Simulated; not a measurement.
# Ag3Bi3Te6Ni, PBE +U: a self-consistent calculation at fixed positions

Program: an electronic-structure code (development build), plane waves with its own PAW datasets. The cell is a crystal's, with a point defect. It was generated, and needn't be a real material.

## Input

Lengths are in Å, energies in eV and positions fractional. Keys for the starting density, mixing and convergence are left out.

```yaml
crystal:
  lattice:
    - [2.334354, 3.984142, -0.048737]
    - [-2.287744, 3.957232, -0.037098]
    - [-0.054052, -0.230149, 21.131061]
  atoms:
    - { symbol: Ag, position: [0.062795, 0.972046, 0.500879] }
    - { symbol: Ag, position: [0.402908, 0.300844, 0.665281] }
    - { symbol: Ag, position: [0.653691, 0.683786, 0.333999] }
    - { symbol: Bi, position: [0.98789, 0.979493, 0.994633] }
    - { symbol: Bi, position: [0.346487, 0.342445, 0.163974] }
    - { symbol: Bi, position: [0.666611, 0.664329, 0.845836] }
    - { symbol: Te, position: [0.023243, 0.963812, 0.252648] }
    - { symbol: Te, position: [0.976208, 0.018589, 0.752766] }
    - { symbol: Te, position: [0.361535, 0.351024, 0.424097] }
    - { symbol: Te, position: [0.624562, 0.684692, 0.58655] }
    - { symbol: Te, position: [0.34969, 0.275237, 0.906097] }
    - { symbol: Te, position: [0.655012, 0.680004, 0.087961] }
    - { symbol: Ni, position: [0.053517, 0.908879, 0.385949] }
kpoints:
  mp_grid: { grid: [5, 5, 1], shift: [0.0, 0.0, 0.5] }
magnetization:
  spin_polarized: false
scf:
  occupations: { method: fermi_dirac }
  lower_state_search: "off"
hamiltonian:
  pseudopotentials: { kind: paw }
  xc: pbe
  hubbard:
    projectors: all-electron-ortho-atomic
    sites: [{ species: Ni, l: d, u: 7.73, j: 0.98 }]
basis:
  ecutwfc: 420
```

## Result

- Free energy: -107676.9353 eV per cell, -8282.8412 eV per atom (its zero depends on the PAW datasets)
- Energy extrapolated to zero smearing: -107676.8160 eV per cell
- Valence electrons: 216
- k-points at the start of the run: 13
- Spin: not polarised

Electrons near each atom are the smooth valence density's integral over a sphere (radii in Å: Ag 1.40, Bi 1.40, Te 1.40, Ni 1.38). The spheres may overlap, only waves up to 11 Å⁻¹ are summed, and the values aren't ionic charges.

| Atom | Electrons |
|---|---|
| Ag 1 | 17.95 |
| Ag 2 | 17.85 |
| Ag 3 | 17.91 |
| Bi 4 | 12.70 |
| Bi 5 | 12.71 |
| Bi 6 | 12.79 |
| Te 7 | 14.00 |
| Te 8 | 13.97 |
| Te 9 | 14.01 |
| Te 10 | 13.95 |
| Te 11 | 14.16 |
| Te 12 | 14.07 |
| Ni 13 | 17.71 |

Eigenvalues of the Hubbard occupation matrices (for one spin):

- Ni 13 3d: 0.87 0.91 0.91 0.96 0.97

Long-wave Fourier components of the smooth valence density, as its integral over the cell times exp(-iG·r), in electrons:

| h k l | d, Å | Re | Im |
|---|---|---|---|
| 0 0 1 | 21.127 | -21.7 | -10.3 |
| 0 0 2 | 10.564 | 3.27 | 19.2 |
| 0 0 3 | 7.042 | 8.91 | -10.1 |
| 0 0 4 | 5.282 | -22.8 | 5.86 |
| 0 0 5 | 4.225 | -2.55 | 2.38 |
| 1 0 0 | 4.015 | 0.77 | -6.29 |
| 0 1 0 | 3.974 | 20.6 | 13.6 |
| 1 1 0 | 3.970 | 20.6 | 4.47 |
| 1 0 -1 | 3.955 | -6.34 | 23.0 |
| 1 0 1 | 3.933 | -8.51 | -2.27 |
| 1 1 -1 | 3.917 | -15.9 | 8.47 |
| 0 1 -1 | 3.910 | -31.3 | -4.31 |
| 0 1 1 | 3.901 | 10.5 | -12.0 |
| 1 1 1 | 3.886 | -24.3 | -10.2 |

This state isn't known to be the ground state.
